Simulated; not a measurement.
# S4B2Rb6, PBE: a self-consistent calculation at fixed positions

Program: an electronic-structure code (development build), plane waves with its own PAW datasets. The cell is a known structure type with other elements put in, then strained and with its atoms displaced. It was generated, and needn't be a real material.

## Input

Lengths are in Å, energies in eV and positions fractional. Keys for the starting density, mixing and convergence are left out.

```yaml
crystal:
  lattice:
    - [4.956449, 4.754334, 0.020249]
    - [4.877744, -4.672887, 0.007876]
    - [3.466312, 0.017125, -8.942894]
  atoms:
    - { symbol: S, position: [0.092671, 0.62879, 0.654223] }
    - { symbol: S, position: [0.360018, 0.904528, 0.854054] }
    - { symbol: S, position: [0.908052, 0.337716, 0.356807] }
    - { symbol: S, position: [0.661478, 0.121254, 0.152022] }
    - { symbol: B, position: [0.22943, 0.788355, 0.745003] }
    - { symbol: B, position: [0.783341, 0.232867, 0.255361] }
    - { symbol: Rb, position: [0.150329, 0.841996, 0.256924] }
    - { symbol: Rb, position: [0.845819, 0.160139, 0.743835] }
    - { symbol: Rb, position: [0.330729, 0.246834, 0.528649] }
    - { symbol: Rb, position: [0.760181, 0.661478, 0.975343] }
    - { symbol: Rb, position: [0.667699, 0.752423, 0.478294] }
    - { symbol: Rb, position: [0.243422, 0.346932, 0.021592] }
kpoints:
  mp_grid: { grid: [3, 3, 2], shift: [0.0, 0.0, 0.5] }
magnetization:
  spin_polarized: false
scf:
  occupations: { method: fermi_dirac }
  lower_state_search: "off"
hamiltonian:
  pseudopotentials: { kind: paw }
  xc: pbe
basis:
  ecutwfc: 420
```

## Result

- Free energy: -23527.9378 eV per cell, -1960.6615 eV per atom (its zero depends on the PAW datasets)
- Energy extrapolated to zero smearing: -23527.7512 eV per cell
- Valence electrons: 84
- k-points at the start of the run: 9
- Spin: not polarised

Electrons near each atom are the smooth valence density's integral over a sphere (radii in Å: S 1.32, B 1.15, Rb 1.40). The spheres may overlap, only waves up to 11 Å⁻¹ are summed, and the values aren't ionic charges.

| Atom | Electrons |
|---|---|
| S 1 | 5.29 |
| S 2 | 5.34 |
| S 3 | 5.48 |
| S 4 | 5.43 |
| B 5 | 2.71 |
| B 6 | 3.14 |
| Rb 7 | 7.45 |
| Rb 8 | 7.46 |
| Rb 9 | 7.47 |
| Rb 10 | 7.46 |
| Rb 11 | 7.46 |
| Rb 12 | 7.46 |

Long-wave Fourier components of the smooth valence density, as its integral over the cell times exp(-iG·r), in electrons:

| h k l | d, Å | Re | Im |
|---|---|---|---|
| 0 0 1 | 8.953 | -0.83 | 0.69 |
| 1 0 0 | 6.631 | 5.45 | 0.32 |
| 0 1 0 | 6.523 | 2.68 | -1.14 |
| 1 0 1 | 6.137 | 2.97 | -0.59 |
| 0 1 1 | 6.065 | -3.97 | 0.24 |
| 1 1 1 | 4.851 | 0.78 | -1.62 |
| 1 0 -1 | 4.773 | -4.77 | 0.53 |
| 0 1 -1 | 4.726 | 3.20 | 0.57 |
| 1 -1 0 | 4.713 | -4.66 | 0.72 |
| 1 1 0 | 4.589 | -5.00 | -0.30 |
| 0 0 2 | 4.476 | 1.70 | -0.02 |
| 1 0 2 | 4.252 | -16.8 | -0.13 |
| 0 1 2 | 4.232 | -18.8 | 1.43 |
| 1 -1 -1 | 4.175 | 3.02 | -0.34 |

This state isn't known to be the ground state.
